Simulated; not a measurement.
# Cd2V4O8, r2SCAN: a self-consistent calculation at fixed positions

Program: an electronic-structure code (development build), plane waves with its own PAW datasets. The cell is strained, with displaced atoms. It was generated, and needn't be a real material.

## Input

Lengths are in Å, energies in eV and positions fractional. Keys for the starting density, mixing and convergence are left out.

```yaml
crystal:
  lattice:
    - [0.121618, 4.254759, 4.363151]
    - [4.357024, -0.030925, 4.515694]
    - [4.412979, 4.463257, -0.08688]
  atoms:
    - { symbol: Cd, position: [0.003614, 0.992197, 0.006296] }
    - { symbol: Cd, position: [0.258637, 0.240722, 0.257408] }
    - { symbol: V, position: [0.61944, 0.635544, 0.62841] }
    - { symbol: V, position: [0.111891, 0.62876, 0.62015] }
    - { symbol: V, position: [0.61561, 0.627331, 0.118986] }
    - { symbol: V, position: [0.642037, 0.121966, 0.625995] }
    - { symbol: O, position: [0.395219, 0.402999, 0.392354] }
    - { symbol: O, position: [0.438027, 0.857497, 0.853789] }
    - { symbol: O, position: [0.394032, 0.381593, 0.829224] }
    - { symbol: O, position: [0.865123, 0.440094, 0.844064] }
    - { symbol: O, position: [0.814422, 0.408231, 0.379965] }
    - { symbol: O, position: [0.859144, 0.854124, 0.859944] }
    - { symbol: O, position: [0.382185, 0.82209, 0.396716] }
    - { symbol: O, position: [0.851606, 0.860408, 0.428486] }
kpoints:
  mp_grid: { grid: [4, 4, 4], shift: [0.0, 0.5, 0.5] }
magnetization:
  spin_polarized: false
scf:
  occupations: { method: fermi_dirac }
  lower_state_search: "off"
hamiltonian:
  pseudopotentials: { kind: paw }
  xc: r2scan
basis:
  ecutwfc: 500
```

## Result

- Free energy: -32759.6388 eV per cell, -2339.9742 eV per atom (its zero depends on the PAW datasets)
- Energy extrapolated to zero smearing: -32759.3512 eV per cell
- Valence electrons: 140
- k-points at the start of the run: 32
- Spin: not polarised

Electrons near each atom are the smooth valence density's integral over a sphere (radii in Å: Cd 1.40, V 1.40, O 0.95). The spheres may overlap, only waves up to 11 Å⁻¹ are summed, and the values aren't ionic charges.

| Atom | Electrons |
|---|---|
| Cd 1 | 18.76 |
| Cd 2 | 18.77 |
| V 3 | 12.56 |
| V 4 | 12.80 |
| V 5 | 12.62 |
| V 6 | 12.56 |
| O 7 | 5.74 |
| O 8 | 5.78 |
| O 9 | 5.69 |
| O 10 | 5.75 |
| O 11 | 5.72 |
| O 12 | 5.74 |
| O 13 | 5.73 |
| O 14 | 5.76 |

Long-wave Fourier components of the smooth valence density, as its integral over the cell times exp(-iG·r), in electrons:

| h k l | d, Å | Re | Im |
|---|---|---|---|
| 0 0 1 | 5.205 | -3.83 | 2.87 |
| 0 1 0 | 5.114 | -1.83 | 5.85 |
| 1 1 1 | 5.074 | -2.51 | -5.10 |
| 1 0 0 | 4.886 | -3.52 | 3.70 |
| 1 1 0 | 4.478 | -0.52 | 0.58 |
| 1 0 1 | 4.367 | -2.92 | 0.73 |
| 0 1 1 | 4.321 | -0.98 | -0.15 |
| 0 1 -1 | 3.215 | 29.8 | 1.10 |
| 1 1 2 | 3.137 | 29.4 | -1.00 |
| 1 2 1 | 3.135 | 30.1 | 4.19 |
| 1 0 -1 | 3.084 | 29.2 | -0.95 |
| 2 1 1 | 3.044 | 29.2 | -2.67 |
| 1 -1 0 | 3.010 | 29.0 | -1.62 |
| 1 2 0 | 2.728 | 23.1 | 22.7 |

This state isn't known to be the ground state.
